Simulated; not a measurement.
# Tl2Pd, PBE: a self-consistent calculation at fixed positions

Program: an electronic-structure code (development build), plane waves with its own PAW datasets. The cell is a known structure type with other elements put in, then strained and with its atoms displaced. It was generated, and needn't be a real material.

## Input

Lengths are in Å, energies in eV and positions fractional. Keys for the starting density, mixing and convergence are left out.

```yaml
crystal:
  lattice:
    - [4.820058, -0.009021, -0.045732]
    - [-0.009021, 4.80718, -0.002458]
    - [-0.028423, -0.001527, 3.076376]
  atoms:
    - { symbol: Tl, position: [0.029713, 0.491705, 0.530907] }
    - { symbol: Tl, position: [0.479705, 0.003206, 0.51076] }
    - { symbol: Pd, position: [0.995455, 0.981288, 0.029364] }
kpoints:
  mp_grid: { grid: [4, 4, 6], shift: [0.0, 0.5, 0.5] }
magnetization:
  spin_polarized: false
scf:
  occupations: { method: fermi_dirac, width: 0.0509 }
  lower_state_search: "off"
hamiltonian:
  pseudopotentials: { kind: paw }
  xc: pbe
basis:
  ecutwfc: 420
```

## Result

- Free energy: -29861.0574 eV per cell, -9953.6858 eV per atom (its zero depends on the PAW datasets)
- Energy extrapolated to zero smearing: -29861.0471 eV per cell
- Valence electrons: 44
- k-points at the start of the run: 48
- Spin: not polarised

Electrons near each atom are the smooth valence density's integral over a sphere (radii in Å: Tl 1.40, Pd 1.40). The spheres may overlap, only waves up to 11 Å⁻¹ are summed, and the values aren't ionic charges.

| Atom | Electrons |
|---|---|
| Tl 1 | 11.35 |
| Tl 2 | 11.35 |
| Pd 3 | 17.32 |

Long-wave Fourier components of the smooth valence density, as its integral over the cell times exp(-iG·r), in electrons:

| h k l | d, Å | Re | Im |
|---|---|---|---|
| 1 0 0 | 4.819 | 15.0 | -2.66 |
| 0 1 0 | 4.807 | 15.0 | 1.06 |
| 1 -1 0 | 3.410 | -2.60 | -0.44 |
| 1 1 0 | 3.397 | -2.86 | 2.07 |
| 0 0 1 | 3.076 | -2.24 | -0.35 |
| 1 0 -1 | 2.615 | 9.95 | 3.26 |
| 0 1 -1 | 2.592 | 9.56 | 4.18 |
| 0 1 1 | 2.590 | 10.1 | -0.99 |
| 1 0 1 | 2.571 | 10.4 | 0.89 |
| 2 0 0 | 2.410 | 19.3 | -0.10 |
| 0 2 0 | 2.404 | 19.5 | 2.52 |
| 1 -1 -1 | 2.298 | 18.5 | 1.66 |
| 1 1 -1 | 2.296 | 18.1 | 4.01 |
| 1 -1 1 | 2.270 | 17.5 | -4.01 |

This state isn't known to be the ground state.
